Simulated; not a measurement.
# S2O8Mn2, PBE: a self-consistent calculation at fixed positions

Program: an electronic-structure code (development build), plane waves with its own PAW datasets. The cell matches entry 1538523 of the Crystallography Open Database, at 1.044 times its volume per atom.

## Input

Lengths are in Å, energies in eV and positions fractional. Keys for the starting density, mixing and convergence are left out.

```yaml
crystal:
  lattice:
    - [2.671696, 4.081348, 0.0]
    - [2.671696, -4.081348, 0.0]
    - [0.0, 0.0, -6.947321]
  atoms:
    - { symbol: S, position: [0.35, 0.65, 0.75] }
    - { symbol: S, position: [0.65, 0.35, 0.25] }
    - { symbol: O, position: [0.25, 0.75, 0.942] }
    - { symbol: O, position: [0.75, 0.25, 0.442] }
    - { symbol: O, position: [0.75, 0.25, 0.058] }
    - { symbol: O, position: [0.25, 0.75, 0.558] }
    - { symbol: Mn, position: [0.0, 0.0, 0.0] }
    - { symbol: Mn, position: [0.0, 0.0, 0.5] }
    - { symbol: O, position: [0.719, 0.781, 0.75] }
    - { symbol: O, position: [0.281, 0.219, 0.25] }
    - { symbol: O, position: [0.781, 0.719, 0.25] }
    - { symbol: O, position: [0.219, 0.281, 0.75] }
kpoints:
  mp_grid: { grid: [4, 4, 3], shift: [0.0, 0.0, 0.0] }
magnetization:
  spin_polarized: false
scf:
  occupations: { method: fermi_dirac }
  lower_state_search: "off"
hamiltonian:
  pseudopotentials: { kind: paw }
  xc: pbe
basis:
  ecutwfc: 420
```

## Result

- Free energy: -14131.3544 eV per cell, -1177.6129 eV per atom (its zero depends on the PAW datasets)
- Energy extrapolated to zero smearing: -14131.1062 eV per cell
- Valence electrons: 90
- k-points at the start of the run: 14
- Spin: not polarised

Electrons near each atom are the smooth valence density's integral over a sphere (radii in Å: S 1.32, O 0.95, Mn 1.40). The spheres may overlap, only waves up to 11 Å⁻¹ are summed, and the values aren't ionic charges.

| Atom | Electrons |
|---|---|
| S 1 | 7.94 |
| S 2 | 7.94 |
| O 3 | 5.78 |
| O 4 | 5.78 |
| O 5 | 5.78 |
| O 6 | 5.78 |
| Mn 7 | 14.23 |
| Mn 8 | 14.23 |
| O 9 | 5.70 |
| O 10 | 5.70 |
| O 11 | 5.70 |
| O 12 | 5.70 |

Long-wave Fourier components of the smooth valence density, as its integral over the cell times exp(-iG·r), in electrons:

| h k l | d, Å | Re | Im |
|---|---|---|---|
| 0 1 0 | 4.471 | 20.3 | 0.00 |
| 1 0 0 | 4.471 | 20.3 | 0.00 |
| 1 -1 0 | 4.081 | 20.0 | 0.00 |
| 0 1 1 | 3.760 | -12.0 | 0.00 |
| 0 1 -1 | 3.760 | 12.0 | 0.00 |
| 1 0 1 | 3.760 | 12.0 | 0.00 |
| 1 0 -1 | 3.760 | -12.0 | 0.00 |
| 1 -1 1 | 3.519 | -12.6 | 0.00 |
| 1 -1 -1 | 3.519 | 12.6 | 0.00 |
| 0 0 2 | 3.474 | 11.9 | 0.00 |
| 0 1 2 | 2.743 | 21.8 | 0.00 |
| 0 1 -2 | 2.743 | 21.8 | 0.00 |
| 1 0 2 | 2.743 | 21.8 | 0.00 |
| 1 0 -2 | 2.743 | 21.8 | 0.00 |

This state isn't known to be the ground state.
